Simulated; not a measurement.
# Rb2F2, a composed functional: a self-consistent calculation at fixed positions

Program: an electronic-structure code (development build), plane waves with its own PAW datasets. The cell is strained, with displaced atoms. It was generated, and needn't be a real material.

## Input

Lengths are in Å, energies in eV and positions fractional. Keys for the starting density, mixing and convergence are left out.

```yaml
crystal:
  lattice:
    - [-2.86817, 5.982456, 3.016755]
    - [2.78849, 0.034912, 2.86725]
    - [2.826748, 2.972189, -0.003345]
  atoms:
    - { symbol: Rb, position: [0.004226, 0.975005, 0.000344] }
    - { symbol: Rb, position: [0.481441, 0.464686, 0.015349] }
    - { symbol: F, position: [0.261206, 0.767128, 0.515706] }
    - { symbol: F, position: [0.784608, 0.276302, 0.468728] }
kpoints:
  mp_grid: { grid: [3, 5, 5], shift: [0.0, 0.5, 0.5] }
magnetization:
  spin_polarized: false
scf:
  occupations: { method: cold, width: 0.0656 }
  lower_state_search: "off"
hamiltonian:
  pseudopotentials: { kind: paw }
  xc:
    exchange: { pbe: { weight: 1.0, kappa: 0.937, mu: 0.1539 } }
    correlation: lyp
basis:
  ecutwfc: 420
```

## Result

- Free energy: -8070.3970 eV per cell, -2017.5992 eV per atom (its zero depends on the PAW datasets)
- Energy extrapolated to zero smearing: -8070.3970 eV per cell
- Valence electrons: 32
- k-points at the start of the run: 38
- Spin: not polarised

Electrons near each atom are the smooth valence density's integral over a sphere (radii in Å: Rb 1.40, F 0.96). The spheres may overlap, only waves up to 11 Å⁻¹ are summed, and the values aren't ionic charges.

| Atom | Electrons |
|---|---|
| Rb 1 | 7.47 |
| Rb 2 | 7.45 |
| F 3 | 6.66 |
| F 4 | 6.65 |

Long-wave Fourier components of the smooth valence density, as the integral over the cell of the density times exp(-iG·r), in electrons:

| h k l | d, Å | Re | Im |
|---|---|---|---|
| 1 0 0 | 6.814 | 1.09 | -1.18 |
| 1 0 1 | 3.546 | 0.90 | -0.33 |
| 0 1 0 | 3.453 | -0.28 | -0.27 |
| 0 1 1 | 3.414 | -1.42 | 0.26 |
| 2 0 0 | 3.407 | -1.74 | 4.19 |
| 0 0 1 | 3.353 | -2.16 | -1.03 |
| 1 1 1 | 3.343 | -2.14 | 4.44 |
| 1 -1 0 | 3.292 | -2.45 | -1.25 |
| 2 0 1 | 2.972 | 19.1 | -2.31 |
| 1 1 0 | 2.905 | 18.3 | -1.19 |
| 1 -1 -1 | 2.827 | 18.3 | -1.33 |
| 2 1 1 | 2.709 | -0.05 | -0.80 |
| 1 0 -1 | 2.659 | -2.13 | -0.40 |
| 2 -1 0 | 2.637 | -1.26 | -0.58 |

This state isn't known to be the ground state.
